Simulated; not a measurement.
# MnNbF6, r2SCAN +U: a self-consistent calculation at fixed positions

Program: an electronic-structure code (development build), plane waves with its own PAW datasets. The cell is strained, with displaced atoms. It was generated, and needn't be a real material.

## Input

Lengths are in Å, energies in eV and positions fractional. Keys for the starting density, mixing and convergence are left out.

```yaml
crystal:
  lattice:
    - [5.335041, 0.029167, 0.081129]
    - [-2.642261, 4.660342, 0.016125]
    - [0.055471, -3.058269, 4.907273]
  atoms:
    - { symbol: Mn, position: [0.487849, 0.007408, 0.500548], spin: 4.5 }
    - { symbol: Nb, position: [0.997723, 0.984139, 0.994565], spin: -1.0 }
    - { symbol: F, position: [0.358189, 0.484802, 0.238803] }
    - { symbol: F, position: [0.773164, 0.111457, 0.240108] }
    - { symbol: F, position: [0.130556, 0.880885, 0.226844] }
    - { symbol: F, position: [0.627348, 0.51226, 0.753912] }
    - { symbol: F, position: [0.21598, 0.890331, 0.761066] }
    - { symbol: F, position: [0.866179, 0.099097, 0.757615] }
kpoints:
  mp_grid: { grid: [4, 5, 4], shift: [0.5, 0.0, 0.0] }
magnetization:
  spin_polarized: true
scf:
  occupations: { method: gaussian, width: 0.0131 }
hamiltonian:
  pseudopotentials: { kind: paw }
  xc: r2scan
  hubbard: { projectors: atomic, sites: [{ species: Mn, l: d, u_eff: 5.77 }] }
basis:
  ecutwfc: 500
```

## Result

- Free energy: -13332.4124 eV per cell, -1666.5515 eV per atom (its zero depends on the PAW datasets)
- Energy extrapolated to zero smearing: -13332.4124 eV per cell
- Valence electrons: 70
- k-points at the start of the run: 40
- Spin: collinear
- Total spin moment of the cell: about 4.0 μB

Electrons near each atom are the smooth valence density's integral over a sphere (radii in Å: Mn 1.40, Nb 1.40, F 0.96). The spheres may overlap, only waves up to 11 Å⁻¹ are summed, and the values aren't ionic charges. The spin moments are the program's own, from other spheres that don't overlap.

| Atom | Electrons | Spin moment, μB |
|---|---|---|
| Mn 1 | 13.80 | 4.31 |
| Nb 2 | 11.98 | -0.40 |
| F 3 | 6.74 | -0.01 |
| F 4 | 6.79 | 0.01 |
| F 5 | 6.80 | -0.02 |
| F 6 | 6.76 | -0.01 |
| F 7 | 6.84 | 0.01 |
| F 8 | 6.77 | -0.02 |

Eigenvalues of the Hubbard occupation matrices (spin up; spin down):

- Mn 1 3d: 0.99 0.99 1.00 1.00 1.00; 0.02 0.03 0.03 0.09 0.10

Long-wave Fourier components of the smooth valence density, as the integral over the cell of the density times exp(-iG·r), in electrons:

| h k l | d, Å | Re | Im |
|---|---|---|---|
| 0 0 1 | 4.942 | -0.24 | 0.40 |
| 1 0 0 | 4.488 | -0.69 | -0.97 |
| 0 1 -1 | 4.428 | -1.00 | 0.96 |
| 1 -1 0 | 4.386 | 0.65 | -2.10 |
| 0 1 0 | 3.997 | 26.5 | 0.68 |
| 1 -1 1 | 3.941 | 26.7 | 1.91 |
| 1 0 -1 | 3.876 | 26.5 | 0.09 |
| 1 0 1 | 2.954 | 11.6 | 0.37 |
| 0 1 -2 | 2.871 | 10.4 | -0.26 |
| 1 -1 -1 | 2.870 | 10.2 | -1.12 |
| 1 1 -1 | 2.703 | 3.96 | 0.41 |
| 1 -2 1 | 2.678 | 2.58 | 1.11 |
| 2 -1 0 | 2.667 | -1.26 | 1.10 |
| 0 1 1 | 2.531 | -4.06 | 1.99 |

This state isn't known to be the ground state.
